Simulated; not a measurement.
# NaCr4As3, PBE: a self-consistent calculation at fixed positions

Program: an electronic-structure code (development build), plane waves with its own PAW datasets. The cell is a known structure type with other elements put in, at an estimated volume. It was generated, and needn't be a real material.

## Input

Lengths are in Å, energies in eV and positions fractional. Keys for the starting density, mixing and convergence are left out.

```yaml
crystal:
  lattice:
    - [2.01570435, 3.49129702, 0.0]
    - [-2.01570435, 3.49129702, 0.0]
    - [0.0, -2.32753134, 10.16042565]
  atoms:
    - { symbol: Na, position: [0.5, 0.5, 0.5] }
    - { symbol: Cr, position: [0.09568, 0.09568, 0.28704] }
    - { symbol: Cr, position: [0.90432, 0.90432, 0.71296] }
    - { symbol: Cr, position: [0.29908, 0.29908, 0.89724] }
    - { symbol: Cr, position: [0.70092, 0.70092, 0.10276] }
    - { symbol: As, position: [0.22053, 0.22053, 0.66159] }
    - { symbol: As, position: [0.77947, 0.77947, 0.33841] }
    - { symbol: As, position: [0.0, 0.0, 0.0] }
kpoints:
  mp_grid: { grid: [5, 5, 2], shift: [0.0, 0.0, 0.0] }
magnetization:
  spin_polarized: false
scf:
  occupations: { method: fermi_dirac }
  lower_state_search: "off"
hamiltonian:
  pseudopotentials: { kind: paw }
  xc: pbe
basis:
  ecutwfc: 420
```

## Result

- Free energy: -29562.3419 eV per cell, -3695.2927 eV per atom (its zero depends on the PAW datasets)
- Energy extrapolated to zero smearing: -29562.0333 eV per cell
- Valence electrons: 110
- k-points at the start of the run: 18
- Spin: not polarised

Electrons near each atom are the smooth valence density's integral over a sphere (radii in Å: Na 1.40, Cr 1.40, As 1.40). The spheres may overlap, only waves up to 11 Å⁻¹ are summed, and the values aren't ionic charges.

| Atom | Electrons |
|---|---|
| Na 1 | 8.48 |
| Cr 2 | 13.37 |
| Cr 3 | 13.37 |
| Cr 4 | 13.27 |
| Cr 5 | 13.27 |
| As 6 | 14.48 |
| As 7 | 14.48 |
| As 8 | 14.31 |

Long-wave Fourier components of the smooth valence density, as its integral over the cell times exp(-iG·r), in electrons:

| h k l | d, Å | Re | Im |
|---|---|---|---|
| 0 0 1 | 10.160 | 5.79 | 0.00 |
| 0 0 2 | 5.080 | -5.55 | 0.00 |
| 1 0 0 | 3.469 | 18.6 | 0.00 |
| 0 1 0 | 3.469 | 18.6 | 0.00 |
| 1 1 -1 | 3.469 | 18.6 | 0.00 |
| 1 0 -1 | 3.403 | -11.7 | 0.00 |
| 0 1 -1 | 3.403 | -11.7 | 0.00 |
| 1 1 0 | 3.403 | -11.7 | 0.00 |
| 0 0 3 | 3.387 | 31.1 | 0.00 |
| 1 0 1 | 3.174 | 24.7 | 0.00 |
| 0 1 1 | 3.174 | 24.7 | 0.00 |
| 1 1 -2 | 3.174 | 24.7 | 0.00 |
| 1 0 -2 | 3.030 | -17.8 | 0.00 |
| 1 1 1 | 3.030 | -17.8 | 0.00 |

This state isn't known to be the ground state.
